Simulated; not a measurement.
# Y2P4Cu2, a composed functional: a self-consistent calculation at fixed positions

Program: an electronic-structure code (development build), plane waves with its own PAW datasets. The cell is a known structure type with other elements put in, at an estimated volume. It was generated, and needn't be a real material.

## Input

Lengths are in Å, energies in eV and positions fractional. Keys for the starting density, mixing and convergence are left out.

```yaml
crystal:
  lattice:
    - [3.7650328, 0.0, 0.0]
    - [0.0, 3.7650328, 0.0]
    - [0.0, 0.0, 9.56849116]
  atoms:
    - { symbol: "Y", position: [0.25, 0.25, 0.23757] }
    - { symbol: "Y", position: [0.75, 0.75, 0.76243] }
    - { symbol: P, position: [0.75, 0.25, 0.0] }
    - { symbol: P, position: [0.25, 0.75, 0.0] }
    - { symbol: P, position: [0.75, 0.75, 0.33914] }
    - { symbol: P, position: [0.25, 0.25, 0.66086] }
    - { symbol: Cu, position: [0.75, 0.25, 0.5] }
    - { symbol: Cu, position: [0.25, 0.75, 0.5] }
kpoints:
  mp_grid: { grid: [5, 5, 2], shift: [0.0, 0.0, 0.0] }
magnetization:
  spin_polarized: false
scf:
  occupations: { method: fermi_dirac }
  lower_state_search: "off"
hamiltonian:
  pseudopotentials: { kind: paw }
  xc:
    exchange: { pbe: { weight: 1.0, kappa: 1.095, mu: 0.1088 } }
    correlation: { pbe: { weight: 1.0, beta: 0.0834 } }
basis:
  ecutwfc: 420
```

## Result

- Free energy: -23639.5020 eV per cell, -2954.9377 eV per atom (its zero depends on the PAW datasets)
- Energy extrapolated to zero smearing: -23639.4523 eV per cell
- Valence electrons: 80
- k-points at the start of the run: 12
- Spin: not polarised

Electrons near each atom are the smooth valence density's integral over a sphere (radii in Å: Y 1.40, P 1.39, Cu 1.40). The spheres may overlap, only waves up to 11 Å⁻¹ are summed, and the values aren't ionic charges.

| Atom | Electrons |
|---|---|
| Y 1 | 9.02 |
| Y 2 | 9.02 |
| P 3 | 4.40 |
| P 4 | 4.40 |
| P 5 | 4.70 |
| P 6 | 4.70 |
| Cu 7 | 18.85 |
| Cu 8 | 18.85 |

Long-wave Fourier components of the smooth valence density, as its integral over the cell times exp(-iG·r), in electrons:

| h k l | d, Å | Re | Im |
|---|---|---|---|
| 0 0 1 | 9.569 | -31.0 | 0.00 |
| 0 0 2 | 4.784 | 21.9 | 0.00 |
| 0 1 1 | 3.504 | -8.25 | 0.00 |
| 0 1 -1 | 3.504 | 8.25 | 0.00 |
| 1 0 1 | 3.504 | -8.25 | 0.00 |
| 1 0 -1 | 3.504 | 8.25 | 0.00 |
| 0 0 3 | 3.189 | -24.7 | 0.00 |
| 0 1 2 | 2.959 | -4.64 | 0.00 |
| 0 1 -2 | 2.959 | 4.64 | 0.00 |
| 1 0 2 | 2.959 | -4.64 | 0.00 |
| 1 0 -2 | 2.959 | 4.64 | 0.00 |
| 1 1 0 | 2.662 | 18.4 | 0.00 |
| 1 -1 0 | 2.662 | -18.4 | 0.00 |
| 1 1 1 | 2.565 | -24.0 | 0.00 |

This state isn't known to be the ground state.
